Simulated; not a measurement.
# Se4Nd2Rb2, PBE: a self-consistent calculation at fixed positions

Program: an electronic-structure code (development build), plane waves with its own PAW datasets. The cell matches entry 4318772 of the Crystallography Open Database, at 1.044 times its volume per atom.

## Input

Lengths are in Å, energies in eV and positions fractional. Keys for the starting density, mixing and convergence are left out.

```yaml
crystal:
  lattice:
    - [0.0, 2.53209498, 16.00858147]
    - [4.38572234, 0.0, 0.0]
    - [0.0, -2.53209498, 8.00429073]
  atoms:
    - { symbol: Se, position: [0.23382, 0.0, 0.23382] }
    - { symbol: Se, position: [0.73382, 0.5, 0.23382] }
    - { symbol: Se, position: [0.26618, 0.5, 0.76618] }
    - { symbol: Se, position: [0.76618, 0.0, 0.76618] }
    - { symbol: Nd, position: [0.0, 0.5, 0.5] }
    - { symbol: Nd, position: [0.5, 0.0, 0.5] }
    - { symbol: Rb, position: [0.0, 0.0, 0.0] }
    - { symbol: Rb, position: [0.5, 0.5, 0.0] }
kpoints:
  mp_grid: { grid: [3, 4, 5], shift: [0.5, 0.0, 0.5] }
magnetization:
  spin_polarized: true
scf:
  occupations: { method: fermi_dirac, width: 0.0152 }
hamiltonian:
  pseudopotentials: { kind: paw }
  xc: pbe
basis:
  ecutwfc: 420
```

## Result

- Free energy: -43086.7311 eV per cell, -5385.8414 eV per atom (its zero depends on the PAW datasets)
- Energy extrapolated to zero smearing: -43086.7311 eV per cell
- Valence electrons: 110
- k-points at the start of the run: 24
- Spin: collinear
- Total spin moment of the cell: about 6.0 μB

Electrons near each atom are the smooth valence density's integral over a sphere (radii in Å: Se 1.40, Nd 1.40, Rb 1.40). The spheres may overlap, only waves up to 11 Å⁻¹ are summed, and the values aren't ionic charges. The spin moments are the program's own, from other spheres that don't overlap.

| Atom | Electrons | Spin moment, μB |
|---|---|---|
| Se 1 | 15.05 | -0.07 |
| Se 2 | 15.05 | -0.07 |
| Se 3 | 15.05 | -0.07 |
| Se 4 | 15.05 | -0.07 |
| Nd 5 | 11.43 | 3.10 |
| Nd 6 | 11.43 | 3.10 |
| Rb 7 | 7.49 | 0.00 |
| Rb 8 | 7.49 | 0.00 |

Long-wave Fourier components of the smooth valence density, as its integral over the cell times exp(-iG·r), in electrons:

| h k l | d, Å | Re | Im |
|---|---|---|---|
| 2 0 1 | 8.004 | -27.1 | 0.00 |
| 4 0 2 | 4.002 | -13.5 | 0.00 |
| 1 1 0 | 3.752 | -0.77 | 0.00 |
| 1 -1 0 | 3.752 | -0.77 | 0.00 |
| 0 0 1 | 3.752 | -0.77 | 0.00 |
| 1 1 1 | 3.621 | -21.6 | 0.00 |
| 1 -1 1 | 3.621 | -21.6 | 0.00 |
| 2 0 0 | 3.621 | -21.6 | 0.00 |
| 3 1 1 | 3.210 | 65.2 | 0.00 |
| 3 -1 1 | 3.210 | 65.2 | 0.00 |
| 2 0 2 | 3.210 | 65.2 | 0.00 |
| 3 1 2 | 2.979 | 16.4 | 0.00 |
| 3 -1 2 | 2.979 | 16.4 | 0.00 |
| 4 0 1 | 2.979 | 16.4 | 0.00 |

This state isn't known to be the ground state. An open f shell has many self-consistent states, and a run often ends in a higher one.
